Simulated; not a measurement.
# N2Sm4S3, r2SCAN: a self-consistent calculation at fixed positions

Program: an electronic-structure code (development build), plane waves with its own PAW datasets. The cell matches entry 1540305 of the Crystallography Open Database, at 1.025 times its volume per atom.

## Input

Lengths are in Å, energies in eV and positions fractional. Keys for the starting density, mixing and convergence are left out.

```yaml
crystal:
  lattice:
    - [6.64400284, 1.97383402, 0.0]
    - [6.64400284, -1.97383402, 0.0]
    - [6.80638783, 0.0, -7.86582712]
  atoms:
    - { symbol: "N", position: [0.2874, 0.2874, 0.3599] }
    - { symbol: "N", position: [0.7126, 0.7126, 0.6401] }
    - { symbol: Sm, position: [0.2943, 0.2943, 0.14172] }
    - { symbol: Sm, position: [0.7057, 0.7057, 0.85828] }
    - { symbol: S, position: [0.389, 0.389, 0.7807] }
    - { symbol: S, position: [0.611, 0.611, 0.2193] }
    - { symbol: S, position: [0.0, 0.0, 0.0] }
    - { symbol: Sm, position: [0.10692, 0.10692, 0.6468] }
    - { symbol: Sm, position: [0.89308, 0.89308, 0.3532] }
kpoints:
  mp_grid: { grid: [5, 5, 3], shift: [0.0, 0.0, 0.5] }
magnetization:
  spin_polarized: false
scf:
  occupations: { method: fermi_dirac }
  lower_state_search: standard
hamiltonian:
  pseudopotentials: { kind: paw }
  xc: r2scan
basis:
  ecutwfc: 500
```

## Result

- Free energy: -36517.7774 eV per cell, -4057.5308 eV per atom (its zero depends on the PAW datasets)
- Energy extrapolated to zero smearing: -36517.4288 eV per cell
- Valence electrons: 92
- k-points at the start of the run: 24
- Spin: not polarised

Electrons near each atom are the smooth valence density's integral over a sphere (radii in Å: N 1.02, Sm 1.40, S 1.32). The spheres may overlap, only waves up to 11 Å⁻¹ are summed, and the values aren't ionic charges.

| Atom | Electrons |
|---|---|
| N 1 | 4.85 |
| N 2 | 4.85 |
| Sm 3 | 13.71 |
| Sm 4 | 13.71 |
| S 5 | 5.38 |
| S 6 | 5.38 |
| S 7 | 5.44 |
| Sm 8 | 13.70 |
| Sm 9 | 13.70 |

Long-wave Fourier components of the smooth valence density, as its integral over the cell times exp(-iG·r), in electrons:

| h k l | d, Å | Re | Im |
|---|---|---|---|
| 0 0 1 | 7.866 | 2.00 | 0.00 |
| 1 1 1 | 6.643 | 18.4 | 0.00 |
| 1 1 2 | 5.128 | -10.5 | 0.00 |
| 1 1 0 | 5.024 | -17.3 | 0.00 |
| 0 0 2 | 3.933 | -15.2 | 0.00 |
| 0 1 1 | 3.684 | -16.2 | 0.00 |
| 1 0 1 | 3.684 | -16.2 | 0.00 |
| 0 1 0 | 3.674 | 6.46 | 0.00 |
| 1 0 0 | 3.674 | 6.46 | 0.00 |
| 1 1 3 | 3.415 | 33.8 | 0.00 |
| 1 1 -1 | 3.354 | -24.1 | 0.00 |
| 2 2 2 | 3.321 | -8.61 | 0.00 |
| 2 2 3 | 3.083 | -17.9 | 0.00 |
| 0 1 2 | 3.077 | -14.7 | 0.00 |

This state isn't known to be the ground state.
